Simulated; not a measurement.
# Nb12Pt4, r2SCAN: a self-consistent calculation at fixed positions

Program: an electronic-structure code (development build), plane waves with its own PAW datasets. The cell is a slab in vacuum. It was generated, and needn't be a real material.

## Input

Lengths are in Å, energies in eV and positions fractional. Keys for the starting density, mixing and convergence are left out.

```yaml
crystal:
  lattice:
    - [5.124483, 0.0, 0.0]
    - [-0.000637, 5.116998, 0.0]
    - [0.0, 0.0, 25.99107282]
  atoms:
    - { symbol: Nb, position: [0.014138, 0.512761, 0.32703537] }
    - { symbol: Nb, position: [0.008955, 0.515193, 0.52451979] }
    - { symbol: Nb, position: [0.772422, 0.999651, 0.37361222] }
    - { symbol: Nb, position: [0.729988, 0.003515, 0.56996208] }
    - { symbol: Nb, position: [0.009104, 0.492701, 0.42596149] }
    - { symbol: Nb, position: [0.993823, 0.524175, 0.61931486] }
    - { symbol: Nb, position: [0.272514, 0.019624, 0.37143573] }
    - { symbol: Nb, position: [0.22862, 0.997737, 0.57279678] }
    - { symbol: Nb, position: [0.488649, 0.780063, 0.46906619] }
    - { symbol: Nb, position: [0.507226, 0.751809, 0.67142768] }
    - { symbol: Nb, position: [0.487165, 0.278616, 0.4777777] }
    - { symbol: Nb, position: [0.520627, 0.257763, 0.67296464] }
    - { symbol: Pt, position: [0.978058, 0.969968, 0.46889265] }
    - { symbol: Pt, position: [0.98031, 0.012291, 0.66562208] }
    - { symbol: Pt, position: [0.483413, 0.486768, 0.3781989] }
    - { symbol: Pt, position: [0.48536, 0.513376, 0.57664851] }
kpoints:
  mp_grid: { grid: [4, 4, 1], shift: [0.0, 0.0, 0.0] }
magnetization:
  spin_polarized: false
scf:
  occupations: { method: fermi_dirac }
  lower_state_search: "off"
hamiltonian:
  pseudopotentials: { kind: paw }
  xc: r2scan
efield:
  axis: 3
  dipole_correction: true
basis:
  ecutwfc: 500
```

## Result

- Free energy: -104908.4349 eV per cell, -6556.7772 eV per atom (its zero depends on the PAW datasets)
- Energy extrapolated to zero smearing: -104908.1564 eV per cell
- Valence electrons: 228
- k-points at the start of the run: 10
- Spin: not polarised

Electrons near each atom are the smooth valence density's integral over a sphere (radii in Å: Nb 1.40, Pt 1.40). The spheres may overlap, only waves up to 11 Å⁻¹ are summed, and the values aren't ionic charges.

| Atom | Electrons |
|---|---|
| Nb 1 | 11.24 |
| Nb 2 | 11.63 |
| Nb 3 | 11.46 |
| Nb 4 | 11.52 |
| Nb 5 | 11.56 |
| Nb 6 | 11.44 |
| Nb 7 | 11.48 |
| Nb 8 | 11.54 |
| Nb 9 | 11.56 |
| Nb 10 | 11.45 |
| Nb 11 | 11.52 |
| Nb 12 | 11.43 |
| Pt 13 | 17.28 |
| Pt 14 | 17.11 |
| Pt 15 | 17.19 |
| Pt 16 | 17.27 |

Long-wave Fourier components of the smooth valence density, as the integral over the cell of the density times exp(-iG·r), in electrons:

| h k l | d, Å | Re | Im |
|---|---|---|---|
| 0 0 1 | 25.991 | -173 | 12.6 |
| 0 0 2 | 12.995 | 56.0 | -8.48 |
| 0 0 3 | 8.664 | 33.5 | -7.36 |
| 0 0 4 | 6.498 | -46.0 | 14.7 |
| 0 0 5 | 5.198 | 8.19 | -3.79 |
| 1 0 0 | 5.125 | 0.22 | -0.45 |
| 0 1 0 | 5.117 | -0.30 | 3.20 |
| 1 0 1 | 5.028 | -4.57 | -4.46 |
| 1 0 -1 | 5.028 | 4.62 | 6.67 |
| 0 1 1 | 5.021 | -0.02 | 8.74 |
| 0 1 -1 | 5.021 | 1.79 | -15.7 |
| 1 0 2 | 4.767 | 4.42 | 1.05 |
| 1 0 -2 | 4.767 | -4.17 | -5.14 |
| 0 1 2 | 4.761 | 0.59 | -4.59 |

This state isn't known to be the ground state.
